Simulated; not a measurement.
# YbOs2Si2, r2SCAN: a self-consistent calculation at fixed positions

Program: an electronic-structure code (development build), plane waves with its own PAW datasets. The cell matches entry 1538237 of the Crystallography Open Database, at 1.039 times its volume per atom.

## Input

Lengths are in Å, energies in eV and positions fractional. Keys for the starting density, mixing and convergence are left out.

```yaml
crystal:
  lattice:
    - [0.0, 4.167813, 0.0]
    - [4.167813, 0.0, 0.0]
    - [2.083906, 2.083906, -4.869403]
  atoms:
    - { symbol: Yb, position: [0.0, 0.0, 0.0] }
    - { symbol: Os, position: [0.75, 0.25, 0.5] }
    - { symbol: Os, position: [0.25, 0.75, 0.5] }
    - { symbol: Si, position: [0.375, 0.375, 0.25] }
    - { symbol: Si, position: [0.625, 0.625, 0.75] }
kpoints:
  mp_grid: { grid: [5, 5, 4], shift: [0.5, 0.5, 0.5] }
magnetization:
  spin_polarized: false
scf:
  occupations: { method: gaussian, width: 0.0213 }
  lower_state_search: standard
hamiltonian:
  pseudopotentials: { kind: paw }
  xc: r2scan
basis:
  ecutwfc: 500
```

## Result

- Free energy: -37882.5801 eV per cell, -7576.5160 eV per atom (its zero depends on the PAW datasets)
- Energy extrapolated to zero smearing: -37882.5790 eV per cell
- Valence electrons: 64
- k-points at the start of the run: 30
- Spin: not polarised

Electrons near each atom are the smooth valence density's integral over a sphere (radii in Å: Yb 1.40, Os 1.40, Si 1.40). The spheres may overlap, only waves up to 11 Å⁻¹ are summed, and the values aren't ionic charges.

| Atom | Electrons |
|---|---|
| Yb 1 | 22.03 |
| Os 2 | 15.11 |
| Os 3 | 15.11 |
| Si 4 | 4.05 |
| Si 5 | 4.05 |

Long-wave Fourier components of the smooth valence density, as its integral over the cell times exp(-iG·r), in electrons:

| h k l | d, Å | Re | Im |
|---|---|---|---|
| 0 0 1 | 4.869 | -5.39 | 0.00 |
| 0 1 0 | 3.832 | 16.0 | 0.00 |
| 0 1 1 | 3.832 | 16.0 | 0.00 |
| 1 0 0 | 3.832 | 16.0 | 0.00 |
| 1 0 1 | 3.832 | 16.0 | 0.00 |
| 1 1 1 | 2.947 | 0.40 | 0.00 |
| 1 -1 0 | 2.947 | 0.41 | 0.00 |
| 0 1 2 | 2.561 | 15.7 | 0.00 |
| 0 1 -1 | 2.561 | 15.7 | 0.00 |
| 1 0 2 | 2.561 | 15.7 | 0.00 |
| 1 0 -1 | 2.561 | 15.7 | 0.00 |
| 1 1 0 | 2.521 | 29.4 | 0.00 |
| 1 1 2 | 2.521 | 29.4 | 0.00 |
| 1 -1 1 | 2.521 | 29.4 | 0.00 |

This state isn't known to be the ground state.
